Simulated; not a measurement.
# K2AlI5, a composed functional: a self-consistent calculation at fixed positions

Program: an electronic-structure code (development build), plane waves with its own PAW datasets. The cell is a known structure type with other elements put in, at an estimated volume. It was generated, and needn't be a real material.

## Input

Lengths are in Å, energies in eV and positions fractional. Keys for the starting density, mixing and convergence are left out.

```yaml
crystal:
  lattice:
    - [7.708014, 0.0, 0.0]
    - [0.0, 7.708014, 0.0]
    - [0.0, 0.0, 4.779874]
  atoms:
    - { symbol: K, position: [0.0, 0.5, 0.5] }
    - { symbol: K, position: [0.5, 0.0, 0.5] }
    - { symbol: Al, position: [0.0, 0.0, 0.0] }
    - { symbol: I, position: [0.0, 0.0, 0.5] }
    - { symbol: I, position: [0.219, 0.219, 0.0] }
    - { symbol: I, position: [0.781, 0.219, 0.0] }
    - { symbol: I, position: [0.781, 0.781, 0.0] }
    - { symbol: I, position: [0.219, 0.781, 0.0] }
kpoints:
  mp_grid: { grid: [1, 1, 2], shift: [0, 0, 0] }
magnetization:
  spin_polarized: false
scf:
  occupations: { method: fermi_dirac }
hamiltonian:
  pseudopotentials: { kind: paw }
  xc: { exchange: pbe, correlation: pbe, exx: { coeff: 0.097 } }
basis:
  ecutwfc: 420
```

## Result

The hybrid ran on the mesh above. Its free energy and density were then corrected to a 3×3×4 mesh, by adding the change that a PBE run showed between the two meshes.

- Free energy: -41189.5605 eV per cell, -5148.6951 eV per atom (its zero depends on the PAW datasets)
- Valence electrons: 106
- k-points at the start of the run: 2
- Spin: not polarised

Electrons near each atom are the smooth valence density's integral over a sphere (radii in Å: K 1.40, Al 1.40, I 1.40). The spheres may overlap, only waves up to 11 Å⁻¹ are summed, and the values aren't ionic charges.

| Atom | Electrons |
|---|---|
| K 1 | 7.81 |
| K 2 | 7.81 |
| Al 3 | 3.38 |
| I 4 | 15.48 |
| I 5 | 15.30 |
| I 6 | 15.30 |
| I 7 | 15.30 |
| I 8 | 15.30 |

Long-wave Fourier components of the smooth valence density, as its integral over the cell times exp(-iG·r), in electrons:

| h k l | d, Å | Re | Im |
|---|---|---|---|
| 0 1 0 | 7.708 | 29.9 | 0.00 |
| 1 0 0 | 7.708 | 29.9 | 0.00 |
| 1 1 0 | 5.450 | 3.78 | 0.00 |
| 1 -1 0 | 5.450 | 3.78 | 0.00 |
| 0 0 1 | 4.780 | 28.8 | 0.00 |
| 0 1 1 | 4.062 | -1.68 | 0.00 |
| 0 1 -1 | 4.062 | -1.68 | 0.00 |
| 1 0 1 | 4.062 | -1.68 | 0.00 |
| 1 0 -1 | 4.062 | -1.68 | 0.00 |
| 0 2 0 | 3.854 | -19.9 | 0.00 |
| 2 0 0 | 3.854 | -19.9 | 0.00 |
| 1 1 1 | 3.594 | 2.49 | 0.00 |
| 1 1 -1 | 3.594 | 2.49 | 0.00 |
| 1 -1 1 | 3.594 | 2.49 | 0.00 |

This state isn't known to be the ground state.
